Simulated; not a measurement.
# OC2SH2F2, a composed functional: a self-consistent calculation at fixed positions

Program: an electronic-structure code (development build), plane waves with its own PAW datasets. The system is an isolated atom, molecule or cluster in a periodic box.

## Input

Lengths are in Å, energies in eV and positions fractional. Keys for the starting density, mixing and convergence are left out.

```yaml
crystal:
  lattice:
    - [12.175721, 0.0, 0.0]
    - [0.0, 12.815812, 0.0]
    - [0.0, 0.0, 10.50973]
  atoms:
    - { symbol: O, position: [0.635678782, 0.601314497, 0.465698222], spin: 0.1667 }
    - { symbol: C, position: [0.545320968, 0.534503999, 0.499262384], spin: 0.1667 }
    - { symbol: C, position: [0.443134893, 0.557685744, 0.467078018], spin: 0.1667 }
    - { symbol: S, position: [0.576708547, 0.412310201, 0.583504623], spin: 0.1667 }
    - { symbol: H, position: [0.62165535, 0.66350707, 0.523564887] }
    - { symbol: H, position: [0.430320177, 0.625165795, 0.416495377] }
    - { symbol: F, position: [0.364321218, 0.493353211, 0.49489308], spin: 0.1667 }
    - { symbol: F, position: [0.501452533, 0.33649293, 0.49600486], spin: 0.1667 }
kpoints:
  mp_grid: { grid: [1, 1, 1], shift: [0.0, 0.0, 0.0] }
magnetization:
  spin_polarized: true
scf:
  occupations: { method: fermi_dirac, width: 0.0771 }
hamiltonian:
  pseudopotentials: { kind: paw }
  xc: { exchange: { b88: 0.35, pbe: 0.65 }, correlation: pbesol }
basis:
  ecutwfc: 420
total_charge: -1
```

## Result

- Free energy: -3629.2186 eV per cell, -453.6523 eV per atom (its zero depends on the PAW datasets)
- Energy extrapolated to zero smearing: -3629.1536 eV per cell
- Valence electrons: 37
- k-points at the start of the run: 1
- Spin: collinear
- Total spin moment of the cell: about 0.5 μB

Electrons near each atom are the smooth valence density's integral over a sphere (radii in Å: O 0.95, C 1.06, S 1.32, H 0.66, F 0.96). The spheres may overlap, only waves up to 11 Å⁻¹ are summed, and the values aren't ionic charges. The spin moments are the program's own, from other spheres that don't overlap.

| Atom | Electrons | Spin moment, μB |
|---|---|---|
| O 1 | 5.87 | 0.00 |
| C 2 | 4.64 | 0.00 |
| C 3 | 5.26 | 0.01 |
| S 4 | 6.02 | 0.07 |
| H 5 | 0.94 | 0.00 |
| H 6 | 0.96 | 0.00 |
| F 7 | 6.89 | 0.01 |
| F 8 | 6.78 | 0.06 |

Long-wave Fourier components of the smooth valence density, as its integral over the cell times exp(-iG·r), in electrons:

| h k l | d, Å | Re | Im |
|---|---|---|---|
| 0 1 0 | 12.816 | -29.0 | -2.12 |
| 1 0 0 | 12.176 | -29.5 | 2.06 |
| 0 0 1 | 10.510 | -33.9 | 0.08 |
| 1 1 0 | 8.827 | 21.6 | 2.74 |
| 1 -1 0 | 8.827 | 24.5 | -3.84 |
| 0 1 1 | 8.127 | 29.5 | 1.87 |
| 0 1 -1 | 8.127 | 24.4 | 1.97 |
| 1 0 1 | 7.956 | 26.4 | -1.69 |
| 1 0 -1 | 7.956 | 28.3 | -1.24 |
| 1 1 1 | 6.759 | -20.9 | -1.75 |
| 1 1 -1 | 6.759 | -18.5 | -4.02 |
| 1 -1 1 | 6.759 | -20.1 | 2.33 |
| 1 -1 -1 | 6.759 | -25.7 | 3.80 |
| 0 2 0 | 6.408 | 12.9 | 0.17 |

This state isn't known to be the ground state.
